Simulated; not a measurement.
# B6Ni3Er2, PBE: a self-consistent calculation at fixed positions

Program: an electronic-structure code (development build), plane waves with its own PAW datasets. The cell is strained, with displaced atoms. It was generated, and needn't be a real material.

## Input

Lengths are in Å, energies in eV and positions fractional. Keys for the starting density, mixing and convergence are left out.

```yaml
crystal:
  lattice:
    - [3.85628, 4.331681, 0.01331]
    - [3.845705, -4.322247, -0.02925]
    - [0.007166, -0.017069, -3.496666]
  atoms:
    - { symbol: B, position: [0.321527, 0.332266, 0.500062] }
    - { symbol: B, position: [0.665488, 0.681806, 0.495794] }
    - { symbol: Ni, position: [0.007126, 0.00681, 0.508683] }
    - { symbol: B, position: [0.392379, 0.071435, 0.508244] }
    - { symbol: B, position: [0.604299, 0.922903, 0.490609] }
    - { symbol: B, position: [0.073111, 0.387158, 0.503898] }
    - { symbol: B, position: [0.91751, 0.608594, 0.503715] }
    - { symbol: Ni, position: [0.223051, 0.224036, 0.006401] }
    - { symbol: Ni, position: [0.777481, 0.777112, 0.008326] }
    - { symbol: Er, position: [0.277284, 0.728842, 0.004009] }
    - { symbol: Er, position: [0.734257, 0.276773, 0.001837] }
kpoints:
  mp_grid: { grid: [3, 3, 5], shift: [0.0, 0.0, 0.5] }
magnetization:
  spin_polarized: false
scf:
  occupations: { method: fermi_dirac }
  lower_state_search: "off"
hamiltonian:
  pseudopotentials: { kind: paw }
  xc: pbe
basis:
  ecutwfc: 420
```

## Result

- Free energy: -42630.2189 eV per cell, -3875.4744 eV per atom (its zero depends on the PAW datasets)
- Energy extrapolated to zero smearing: -42629.6371 eV per cell
- Valence electrons: 116
- k-points at the start of the run: 23
- Spin: not polarised

Electrons near each atom are the smooth valence density's integral over a sphere (radii in Å: B 1.15, Ni 1.38, Er 1.40). The spheres may overlap, only waves up to 11 Å⁻¹ are summed, and the values aren't ionic charges.

| Atom | Electrons |
|---|---|
| B 1 | 3.67 |
| B 2 | 3.77 |
| Ni 3 | 18.01 |
| B 4 | 3.41 |
| B 5 | 3.57 |
| B 6 | 3.48 |
| B 7 | 3.38 |
| Ni 8 | 18.47 |
| Ni 9 | 18.45 |
| Er 10 | 20.08 |
| Er 11 | 20.08 |

Long-wave Fourier components of the smooth valence density, as its integral over the cell times exp(-iG·r), in electrons:

| h k l | d, Å | Re | Im |
|---|---|---|---|
| 1 0 0 | 5.760 | 15.1 | -0.57 |
| 0 1 0 | 5.746 | 14.6 | -0.49 |
| 1 -1 0 | 4.327 | 13.8 | 1.02 |
| 1 1 0 | 3.851 | 10.2 | -3.26 |
| 0 0 1 | 3.497 | 35.9 | -1.12 |
| 0 1 1 | 3.000 | -12.0 | 1.11 |
| 1 0 -1 | 2.994 | -11.9 | 0.04 |
| 1 0 1 | 2.984 | -11.6 | 1.43 |
| 0 1 -1 | 2.974 | -12.9 | -0.01 |
| 2 0 0 | 2.880 | -38.4 | 0.80 |
| 0 2 0 | 2.873 | -38.3 | 0.24 |
| 1 -1 -1 | 2.733 | -13.8 | 0.39 |
| 1 -1 1 | 2.707 | -13.3 | 0.24 |
| 2 -1 0 | 2.704 | 27.0 | -1.36 |

This state isn't known to be the ground state.
